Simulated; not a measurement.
# Sn2Si2Nb2, PBE: a self-consistent calculation at fixed positions

Program: an electronic-structure code (development build), plane waves with its own PAW datasets. The cell is a known structure type with other elements put in, at an estimated volume. It was generated, and needn't be a real material.

## Input

Lengths are in Å, energies in eV and positions fractional. Keys for the starting density, mixing and convergence are left out.

```yaml
crystal:
  lattice:
    - [3.573938, 0.0, 0.0]
    - [0.0, 3.573938, 0.0]
    - [0.0, 0.0, 8.087329]
  atoms:
    - { symbol: Sn, position: [0.25, 0.25, 0.6117] }
    - { symbol: Sn, position: [0.75, 0.75, 0.3883] }
    - { symbol: Si, position: [0.75, 0.25, 0.0] }
    - { symbol: Si, position: [0.25, 0.75, 0.0] }
    - { symbol: Nb, position: [0.25, 0.25, 0.2558] }
    - { symbol: Nb, position: [0.75, 0.75, 0.7442] }
kpoints:
  mp_grid: { grid: [5, 5, 3], shift: [0.5, 0.5, 0.0] }
magnetization:
  spin_polarized: false
scf:
  occupations: { method: fermi_dirac }
  lower_state_search: "off"
hamiltonian:
  pseudopotentials: { kind: paw }
  xc: pbe
basis:
  ecutwfc: 420
```

## Result

- Free energy: -22425.3740 eV per cell, -3737.5623 eV per atom (its zero depends on the PAW datasets)
- Energy extrapolated to zero smearing: -22425.3212 eV per cell
- Valence electrons: 62
- k-points at the start of the run: 12
- Spin: not polarised

Electrons near each atom are the smooth valence density's integral over a sphere (radii in Å: Sn 1.40, Si 1.40, Nb 1.40). The spheres may overlap, only waves up to 11 Å⁻¹ are summed, and the values aren't ionic charges.

| Atom | Electrons |
|---|---|
| Sn 1 | 12.64 |
| Sn 2 | 12.64 |
| Si 3 | 3.60 |
| Si 4 | 3.60 |
| Nb 5 | 11.55 |
| Nb 6 | 11.55 |

Long-wave Fourier components of the smooth valence density, as its integral over the cell times exp(-iG·r), in electrons:

| h k l | d, Å | Re | Im |
|---|---|---|---|
| 0 0 1 | 8.087 | -13.7 | 0.00 |
| 0 0 2 | 4.044 | -10.5 | 0.00 |
| 0 1 1 | 3.269 | -3.56 | 0.00 |
| 0 1 -1 | 3.269 | 3.56 | 0.00 |
| 1 0 1 | 3.269 | -3.56 | 0.00 |
| 1 0 -1 | 3.269 | 3.56 | 0.00 |
| 0 0 3 | 2.696 | 10.3 | 0.00 |
| 0 1 2 | 2.678 | -13.7 | 0.00 |
| 0 1 -2 | 2.678 | 13.7 | 0.00 |
| 1 0 2 | 2.678 | -13.7 | 0.00 |
| 1 0 -2 | 2.678 | 13.7 | 0.00 |
| 1 1 0 | 2.527 | -23.6 | 0.00 |
| 1 -1 0 | 2.527 | 23.6 | 0.00 |
| 1 1 1 | 2.412 | 11.2 | 0.00 |

This state isn't known to be the ground state.
